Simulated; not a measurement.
# P4Cu2Y2, r2SCAN +U with spin-orbit coupling: a self-consistent calculation at fixed positions

Program: an electronic-structure code (development build), plane waves with its own PAW datasets. The cell matches entry 1531280 of the Crystallography Open Database, at 0.975 times its volume per atom.

## Input

Lengths are in Å, energies in eV and positions fractional. Keys for the starting density, mixing and convergence are left out.

```yaml
crystal:
  lattice:
    - [2.622708, 2.651022, 0.0]
    - [2.622708, -2.651022, 0.0]
    - [0.0, 0.0, -9.612055]
  atoms:
    - { symbol: P, position: [0.25, 0.25, 0.0] }
    - { symbol: P, position: [0.75, 0.75, 0.0] }
    - { symbol: Cu, position: [0.25, 0.25, 0.5], spin: 1, spin_axis: [0.0, 0.0, -1.0] }
    - { symbol: Cu, position: [0.75, 0.75, 0.5], spin: 1, spin_axis: [0.0, 0.0, -1.0] }
    - { symbol: "Y", position: [0.25, 0.75, 0.76584] }
    - { symbol: "Y", position: [0.75, 0.25, 0.23416] }
    - { symbol: P, position: [0.25, 0.75, 0.3414] }
    - { symbol: P, position: [0.75, 0.25, 0.6586] }
kpoints:
  mp_grid: { grid: [5, 5, 2], shift: [0.5, 0.5, 0.5] }
magnetization:
  noncollinear: true
  spin_orbit: true
scf:
  occupations: { method: cold, width: 0.1022 }
hamiltonian:
  pseudopotentials: { kind: paw_fr }
  xc: r2scan
  hubbard:
    projectors: all-electron-ortho-atomic
    sites: [{ species: Cu, l: d, u_eff: 3.39 }]
basis:
  ecutwfc: 500
```

## Result

- Free energy: -24011.8259 eV per cell, -3001.4782 eV per atom (its zero depends on the PAW datasets)
- Energy extrapolated to zero smearing: -24011.8245 eV per cell
- Valence electrons: 80
- k-points at the start of the run: 9
- Spin: spinor wavefunctions, with every site's spin moment under 0.01 μB

Electrons near each atom are the smooth valence density's integral over a sphere (radii in Å: P 1.39, Cu 1.40, Y 1.40). The spheres may overlap, only waves up to 11 Å⁻¹ are summed, and the values aren't ionic charges.

| Atom | Electrons |
|---|---|
| P 1 | 4.52 |
| P 2 | 4.52 |
| Cu 3 | 18.97 |
| Cu 4 | 18.97 |
| Y 5 | 8.98 |
| Y 6 | 8.98 |
| P 7 | 4.81 |
| P 8 | 4.81 |

Eigenvalues of the Hubbard occupation matrices (spin and orbital together):

- Cu 3 3d: 0.97 0.97 0.97 0.97 0.98 0.98 0.99 0.99 0.99 0.99
- Cu 4 3d: 0.97 0.97 0.97 0.97 0.98 0.98 0.99 0.99 0.99 0.99

Long-wave Fourier components of the smooth valence density, as its integral over the cell times exp(-iG·r), in electrons:

| h k l | d, Å | Re | Im |
|---|---|---|---|
| 0 0 1 | 9.612 | -30.8 | 0.00 |
| 0 0 2 | 4.806 | 22.4 | 0.00 |
| 0 1 1 | 3.477 | -8.10 | 0.00 |
| 0 1 -1 | 3.477 | 8.10 | 0.00 |
| 1 0 1 | 3.477 | 8.10 | 0.00 |
| 1 0 -1 | 3.477 | -8.10 | 0.00 |
| 0 0 3 | 3.204 | -25.4 | 0.00 |
| 0 1 2 | 2.946 | -5.21 | 0.00 |
| 0 1 -2 | 2.946 | 5.21 | 0.00 |
| 1 0 2 | 2.946 | 5.21 | 0.00 |
| 1 0 -2 | 2.946 | -5.21 | 0.00 |
| 1 -1 0 | 2.651 | 18.6 | 0.00 |
| 1 1 0 | 2.623 | -18.6 | 0.00 |
| 1 -1 1 | 2.556 | -24.2 | 0.00 |

This state isn't known to be the ground state.
